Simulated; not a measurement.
# Ag3Mg4As4, PBE: a self-consistent calculation at fixed positions

Program: an electronic-structure code (development build), plane waves with its own PAW datasets. The cell is a crystal's, with a point defect. It was generated, and needn't be a real material.

## Input

Lengths are in Å, energies in eV and positions fractional. Keys for the starting density, mixing and convergence are left out.

```yaml
crystal:
  lattice:
    - [-6.004466, 0.027092, 0.015768]
    - [-0.015768, 0.015596, 6.059802]
    - [-3.037209, 6.133391, 3.053381]
  atoms:
    - { symbol: Ag, position: [0.103933, 0.621976, 0.244841] }
    - { symbol: Ag, position: [0.853484, 0.866737, 0.752208] }
    - { symbol: Ag, position: [0.349546, 0.367161, 0.805392] }
    - { symbol: Mg, position: [0.000687, 0.996132, 0.018384] }
    - { symbol: Mg, position: [0.506007, 0.498453, 0.992748] }
    - { symbol: Mg, position: [0.297897, 0.777353, 0.487002] }
    - { symbol: Mg, position: [0.707095, 0.25425, 0.494275] }
    - { symbol: As, position: [0.246898, 0.26336, 0.469836] }
    - { symbol: As, position: [0.744966, 0.759578, 0.466975] }
    - { symbol: As, position: [0.98972, 0.461068, 0.027899] }
    - { symbol: As, position: [0.517138, 0.986891, 0.030964] }
kpoints:
  mp_grid: { grid: [4, 4, 3], shift: [0.0, 0.0, 0.5] }
magnetization:
  spin_polarized: false
scf:
  occupations: { method: fermi_dirac }
  lower_state_search: "off"
hamiltonian:
  pseudopotentials: { kind: paw }
  xc: pbe
basis:
  ecutwfc: 420
```

## Result

- Free energy: -49892.8264 eV per cell, -4535.7115 eV per atom (its zero depends on the PAW datasets)
- Energy extrapolated to zero smearing: -49892.7779 eV per cell
- Valence electrons: 157
- k-points at the start of the run: 26
- Spin: not polarised

Electrons near each atom are the smooth valence density's integral over a sphere (radii in Å: Ag 1.40, Mg 1.40, As 1.40). The spheres may overlap, only waves up to 11 Å⁻¹ are summed, and the values aren't ionic charges.

| Atom | Electrons |
|---|---|
| Ag 1 | 18.44 |
| Ag 2 | 18.22 |
| Ag 3 | 18.40 |
| Mg 4 | 9.05 |
| Mg 5 | 9.12 |
| Mg 6 | 8.89 |
| Mg 7 | 8.88 |
| As 8 | 14.02 |
| As 9 | 14.11 |
| As 10 | 14.19 |
| As 11 | 14.05 |

Long-wave Fourier components of the smooth valence density, as its integral over the cell times exp(-iG·r), in electrons:

| h k l | d, Å | Re | Im |
|---|---|---|---|
| 0 0 1 | 6.112 | 6.64 | 4.09 |
| 0 1 1 | 5.440 | 6.27 | 5.36 |
| 0 1 0 | 5.418 | -10.7 | 9.42 |
| 1 0 1 | 5.408 | -8.02 | -15.3 |
| 1 0 0 | 5.370 | 8.45 | -7.64 |
| 1 1 1 | 4.276 | -14.1 | 7.22 |
| 1 -1 0 | 4.254 | 15.9 | 6.11 |
| 1 1 2 | 3.520 | -14.1 | -43.5 |
| 1 -1 1 | 3.496 | -11.9 | 43.7 |
| 1 1 0 | 3.487 | -22.2 | 37.2 |
| 1 -1 -1 | 3.487 | -5.81 | -37.6 |
| 0 1 2 | 3.389 | 13.7 | -21.4 |
| 1 0 2 | 3.386 | -10.0 | -0.45 |
| 0 1 -1 | 3.373 | -13.0 | -13.2 |

This state isn't known to be the ground state.
